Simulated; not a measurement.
# Si2NiY, r2SCAN: a self-consistent calculation at fixed positions

Program: an electronic-structure code (development build), plane waves with its own PAW datasets. The cell is a crystal's, with a point defect. It was generated, and needn't be a real material.

## Input

Lengths are in Å, energies in eV and positions fractional. Keys for the starting density, mixing and convergence are left out.

```yaml
crystal:
  lattice:
    - [-0.063537, 4.080891, 0.027326]
    - [3.90311, -0.063537, -0.092925]
    - [2.031864, 1.975719, -4.613915]
  atoms:
    - { symbol: Si, position: [0.342365, 0.338762, 0.291315] }
    - { symbol: Si, position: [0.589783, 0.586666, 0.747556] }
    - { symbol: Ni, position: [0.239019, 0.743436, 0.494062] }
    - { symbol: "Y", position: [0.050624, 0.027865, 0.988307] }
kpoints:
  mp_grid: { grid: [5, 5, 4], shift: [0.0, 0.5, 0.0] }
magnetization:
  spin_polarized: false
scf:
  occupations: { method: fermi_dirac }
  lower_state_search: "off"
hamiltonian:
  pseudopotentials: { kind: paw }
  xc: r2scan
basis:
  ecutwfc: 500
```

## Result

- Free energy: -10984.8564 eV per cell, -2746.2141 eV per atom (its zero depends on the PAW datasets)
- Energy extrapolated to zero smearing: -10984.8125 eV per cell
- Valence electrons: 37
- k-points at the start of the run: 51
- Spin: not polarised

Electrons near each atom are the smooth valence density's integral over a sphere (radii in Å: Si 1.40, Ni 1.38, Y 1.40). The spheres may overlap, only waves up to 11 Å⁻¹ are summed, and the values aren't ionic charges.

| Atom | Electrons |
|---|---|
| Si 1 | 3.65 |
| Si 2 | 3.46 |
| Ni 3 | 18.24 |
| Y 4 | 8.93 |

Long-wave Fourier components of the smooth valence density, as the integral over the cell of the density times exp(-iG·r), in electrons:

| h k l | d, Å | Re | Im |
|---|---|---|---|
| 0 0 1 | 4.577 | -8.89 | 0.07 |
| 1 0 0 | 3.744 | 4.73 | -17.6 |
| 1 0 1 | 3.708 | 2.58 | 13.0 |
| 0 1 1 | 3.650 | 5.54 | -15.7 |
| 0 1 0 | 3.526 | 3.31 | 13.0 |
| 1 -1 0 | 2.863 | -6.62 | -1.12 |
| 1 1 1 | 2.775 | -7.21 | -3.28 |
| 1 -1 -1 | 2.477 | 16.2 | -1.01 |
| 0 1 2 | 2.461 | 3.47 | 11.9 |
| 1 0 -1 | 2.458 | 4.03 | 10.8 |
| 1 0 2 | 2.429 | 6.36 | -12.6 |
| 1 1 2 | 2.400 | 15.2 | 0.84 |
| 1 -1 1 | 2.381 | 15.7 | 0.53 |
| 0 1 -1 | 2.349 | 4.08 | -12.4 |

This state isn't known to be the ground state. Spin polarisation was switched off, and a magnetic state may lie much lower.
